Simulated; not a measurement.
# AsHf, r2SCAN: a self-consistent calculation at fixed positions

Program: an electronic-structure code (development build), plane waves with its own PAW datasets. The cell is a known structure type with other elements put in, then strained and with its atoms displaced. It was generated, and needn't be a real material.

## Input

Lengths are in Å, energies in eV and positions fractional. Keys for the starting density, mixing and convergence are left out.

```yaml
crystal:
  lattice:
    - [-0.006845, 2.749639, 2.647095]
    - [2.748103, -0.025977, 2.666226]
    - [2.716631, 2.737298, 0.005495]
  atoms:
    - { symbol: As, position: [0.01295, 0.9821, 0.987345] }
    - { symbol: Hf, position: [0.506097, 0.501384, 0.50029] }
kpoints:
  mp_grid: { grid: [6, 6, 6], shift: [0.0, 0.5, 0.0] }
magnetization:
  spin_polarized: false
scf:
  occupations: { method: cold, width: 0.0291 }
  lower_state_search: "off"
hamiltonian:
  pseudopotentials: { kind: paw }
  xc: r2scan
basis:
  ecutwfc: 500
```

## Result

- Free energy: -20599.7092 eV per cell, -10299.8546 eV per atom (its zero depends on the PAW datasets)
- Energy extrapolated to zero smearing: -20599.7092 eV per cell
- Valence electrons: 41
- k-points at the start of the run: 108
- Spin: not polarised

Electrons near each atom are the smooth valence density's integral over a sphere (radii in Å: As 1.40, Hf 1.40). The spheres may overlap, only waves up to 11 Å⁻¹ are summed, and the values aren't ionic charges.

| Atom | Electrons |
|---|---|
| As 1 | 14.54 |
| Hf 2 | 23.95 |

Long-wave Fourier components of the smooth valence density, as the integral over the cell of the density times exp(-iG·r), in electrons:

| h k l | d, Å | Re | Im |
|---|---|---|---|
| 0 1 0 | 3.163 | -7.52 | 1.35 |
| 1 0 0 | 3.133 | -7.43 | -0.17 |
| 1 1 1 | 3.124 | -7.44 | 2.04 |
| 0 0 1 | 3.115 | -7.42 | 0.87 |
| 1 0 1 | 2.756 | 25.9 | -0.68 |
| 0 1 1 | 2.736 | 25.6 | 1.62 |
| 1 1 0 | 2.654 | 25.1 | -0.46 |
| 1 -1 0 | 1.955 | 18.7 | -1.70 |
| 1 1 2 | 1.928 | 18.4 | 0.72 |
| 0 1 -1 | 1.917 | 18.3 | 0.15 |
| 1 2 1 | 1.913 | 18.1 | 0.86 |
| 2 1 1 | 1.907 | 18.2 | -0.79 |
| 1 0 -1 | 1.896 | 18.0 | -1.50 |
| 1 -1 1 | 1.665 | -3.76 | -0.38 |

This state isn't known to be the ground state.
